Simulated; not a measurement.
# Dy2Cl2O4H4, PBE: a self-consistent calculation at fixed positions

Program: an electronic-structure code (development build), plane waves with its own PAW datasets. The cell is strained, with displaced atoms. It was generated, and needn't be a real material.

## Input

Lengths are in Å, energies in eV and positions fractional. Keys for the starting density, mixing and convergence are left out.

```yaml
crystal:
  lattice:
    - [6.287525, -0.090571, -0.030246]
    - [-0.053311, 3.73739, -0.029733]
    - [-2.109335, -0.021369, 6.370631]
  atoms:
    - { symbol: Dy, position: [0.287642, 0.259438, 0.117599] }
    - { symbol: Dy, position: [0.704217, 0.766538, 0.88022] }
    - { symbol: Cl, position: [0.222351, 0.759494, 0.43181] }
    - { symbol: Cl, position: [0.76762, 0.263952, 0.571426] }
    - { symbol: O, position: [0.10276, 0.740913, 0.911826] }
    - { symbol: O, position: [0.905235, 0.261842, 0.094507] }
    - { symbol: H, position: [0.121097, 0.764379, 0.765236] }
    - { symbol: H, position: [0.880936, 0.250039, 0.236267] }
    - { symbol: O, position: [0.552734, 0.766987, 0.161892] }
    - { symbol: O, position: [0.450444, 0.238393, 0.831766] }
    - { symbol: H, position: [0.666278, 0.749436, 0.304639] }
    - { symbol: H, position: [0.328928, 0.246667, 0.694512] }
kpoints:
  mp_grid: { grid: [3, 5, 3], shift: [0.5, 0.5, 0.0] }
magnetization:
  spin_polarized: false
scf:
  occupations: { method: fermi_dirac }
  lower_state_search: "off"
hamiltonian:
  pseudopotentials: { kind: paw }
  xc: pbe
basis:
  ecutwfc: 420
```

## Result

- Free energy: -25708.2411 eV per cell, -2142.3534 eV per atom (its zero depends on the PAW datasets)
- Energy extrapolated to zero smearing: -25707.4390 eV per cell
- Valence electrons: 82
- k-points at the start of the run: 23
- Spin: not polarised

Electrons near each atom are the smooth valence density's integral over a sphere (radii in Å: Dy 1.40, Cl 1.28, O 0.95, H 0.66). The spheres may overlap, only waves up to 11 Å⁻¹ are summed, and the values aren't ionic charges.

| Atom | Electrons |
|---|---|
| Dy 1 | 17.73 |
| Dy 2 | 17.73 |
| Cl 3 | 6.22 |
| Cl 4 | 6.22 |
| O 5 | 5.79 |
| O 6 | 5.80 |
| H 7 | 0.90 |
| H 8 | 0.94 |
| O 9 | 5.81 |
| O 10 | 5.82 |
| H 11 | 0.97 |
| H 12 | 0.99 |

Long-wave Fourier components of the smooth valence density, as its integral over the cell times exp(-iG·r), in electrons:

| h k l | d, Å | Re | Im |
|---|---|---|---|
| 0 0 1 | 6.360 | 29.7 | 0.21 |
| 1 0 0 | 5.957 | -8.36 | -0.31 |
| 1 0 -1 | 5.266 | 12.5 | 0.65 |
| 1 0 1 | 3.786 | -19.4 | -1.37 |
| 0 1 0 | 3.736 | 0.82 | -0.05 |
| 1 0 -2 | 3.272 | 19.7 | -0.10 |
| 0 1 -1 | 3.244 | 12.0 | -1.13 |
| 1 -1 0 | 3.212 | 13.9 | 1.98 |
| 0 1 1 | 3.199 | -11.1 | 1.26 |
| 0 0 2 | 3.180 | 4.47 | -0.41 |
| 1 1 0 | 3.120 | -16.7 | 0.97 |
| 2 0 -1 | 3.105 | -11.5 | -0.81 |
| 1 -1 -1 | 3.069 | 12.7 | 3.11 |
| 1 1 -1 | 3.026 | -13.8 | 1.23 |

This state isn't known to be the ground state.
